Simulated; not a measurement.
# AuCd4Fe, r2SCAN: a self-consistent calculation at fixed positions

Program: an electronic-structure code (development build), plane waves with its own PAW datasets. The cell is a crystal's, with a point defect. It was generated, and needn't be a real material.

## Input

Lengths are in Å, energies in eV and positions fractional. Keys for the starting density, mixing and convergence are left out.

```yaml
crystal:
  lattice:
    - [2.870287, 4.976916, -0.002342]
    - [-2.866532, 4.974748, 0.000603]
    - [-0.002285, -0.000779, 4.463351]
  atoms:
    - { symbol: Au, position: [0.983025, 0.033703, 0.007237] }
    - { symbol: Cd, position: [0.484717, 0.518197, 0.514029] }
    - { symbol: Fe, position: [0.510473, 0.989977, 0.484905] }
    - { symbol: Cd, position: [0.982796, 0.524158, 0.506733] }
    - { symbol: Cd, position: [0.331282, 0.361065, 0.982151] }
    - { symbol: Cd, position: [0.677823, 0.650896, 0.984379] }
kpoints:
  mp_grid: { grid: [4, 4, 4], shift: [0.0, 0.5, 0.0] }
magnetization:
  spin_polarized: false
scf:
  occupations: { method: gaussian, width: 0.035 }
  lower_state_search: "off"
hamiltonian:
  pseudopotentials: { kind: paw }
  xc: r2scan
basis:
  ecutwfc: 500
```

## Result

- Free energy: -50717.6061 eV per cell, -8452.9343 eV per atom (its zero depends on the PAW datasets)
- Energy extrapolated to zero smearing: -50717.6032 eV per cell
- Valence electrons: 115
- k-points at the start of the run: 32
- Spin: not polarised

Electrons near each atom are the smooth valence density's integral over a sphere (radii in Å: Au 1.40, Cd 1.40, Fe 1.40). The spheres may overlap, only waves up to 11 Å⁻¹ are summed, and the values aren't ionic charges.

| Atom | Electrons |
|---|---|
| Au 1 | 17.61 |
| Cd 2 | 18.90 |
| Fe 3 | 15.26 |
| Cd 4 | 18.89 |
| Cd 5 | 18.83 |
| Cd 6 | 18.89 |

Long-wave Fourier components of the smooth valence density, as its integral over the cell times exp(-iG·r), in electrons:

| h k l | d, Å | Re | Im |
|---|---|---|---|
| 1 1 0 | 4.976 | -12.4 | -0.27 |
| 1 0 0 | 4.972 | -14.0 | 3.28 |
| 0 1 0 | 4.968 | -25.0 | 2.87 |
| 0 0 1 | 4.463 | 1.48 | 3.62 |
| 1 1 -1 | 3.323 | 13.3 | -0.96 |
| 1 0 -1 | 3.323 | 11.1 | 2.28 |
| 1 1 1 | 3.322 | 12.6 | -0.99 |
| 0 1 1 | 3.321 | 11.1 | -12.0 |
| 1 0 1 | 3.320 | 11.8 | -0.71 |
| 0 1 -1 | 3.319 | 11.5 | -1.16 |
| 2 1 0 | 2.873 | 22.4 | -5.09 |
| 1 2 0 | 2.871 | 24.8 | -7.70 |
| 1 -1 0 | 2.868 | 25.6 | 4.63 |
| 2 2 0 | 2.488 | 27.7 | -1.50 |

This state isn't known to be the ground state.
